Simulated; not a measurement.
# CH3Cl, PBE: a self-consistent calculation at fixed positions

Program: an electronic-structure code (development build), plane waves with its own PAW datasets. The system is an isolated atom, molecule or cluster in a periodic box.

## Input

Lengths are in Å, energies in eV and positions fractional. Keys for the starting density, mixing and convergence are left out.

```yaml
crystal:
  lattice:
    - [13.974914, 0.0, 0.0]
    - [0.0, 13.526836, 0.0]
    - [0.0, 0.0, 13.598687]
  atoms:
    - { symbol: C, position: [0.48678906, 0.499027219, 0.511933203] }
    - { symbol: H, position: [0.505156321, 0.438140417, 0.521085045] }
    - { symbol: H, position: [0.474369511, 0.548847294, 0.564174579] }
    - { symbol: Cl, position: [0.575907686, 0.561859583, 0.435825421] }
    - { symbol: H, position: [0.424092314, 0.488686073, 0.456047901] }
kpoints:
  mp_grid: { grid: [1, 1, 1], shift: [0.0, 0.0, 0.0] }
magnetization:
  spin_polarized: false
scf:
  occupations: { method: fermi_dirac }
  lower_state_search: "off"
hamiltonian:
  pseudopotentials: { kind: paw }
  xc: pbe
basis:
  ecutwfc: 420
```

## Result

- Free energy: -1377.5568 eV per cell, -275.5114 eV per atom (its zero depends on the PAW datasets)
- Energy extrapolated to zero smearing: -1377.5568 eV per cell
- Valence electrons: 14
- k-points at the start of the run: 1
- Spin: not polarised

Electrons near each atom are the smooth valence density's integral over a sphere (radii in Å: C 1.06, H 0.66, Cl 1.28). The spheres may overlap, only waves up to 11 Å⁻¹ are summed, and the values aren't ionic charges.

| Atom | Electrons |
|---|---|
| C 1 | 4.70 |
| H 2 | 1.21 |
| H 3 | 1.00 |
| Cl 4 | 6.29 |
| H 5 | 0.79 |

Long-wave Fourier components of the smooth valence density, as its integral over the cell times exp(-iG·r), in electrons:

| h k l | d, Å | Re | Im |
|---|---|---|---|
| 1 0 0 | 13.975 | -12.7 | 2.33 |
| 0 0 1 | 13.599 | -12.9 | -2.20 |
| 0 1 0 | 13.527 | -13.0 | 2.47 |
| 1 0 1 | 9.746 | 12.9 | -0.20 |
| 1 0 -1 | 9.746 | 10.6 | -3.83 |
| 1 1 0 | 9.720 | 10.6 | -4.12 |
| 1 -1 0 | 9.720 | 12.9 | 0.10 |
| 0 1 1 | 9.590 | 12.9 | -0.22 |
| 0 1 -1 | 9.590 | 11.0 | -4.11 |
| 1 1 1 | 7.907 | -11.7 | 2.43 |
| 1 1 -1 | 7.907 | -8.04 | 4.72 |
| 1 -1 1 | 7.907 | -12.1 | -2.15 |
| 1 -1 -1 | 7.907 | -11.6 | 1.93 |
| 2 0 0 | 6.987 | 9.38 | -3.58 |

This state isn't known to be the ground state.
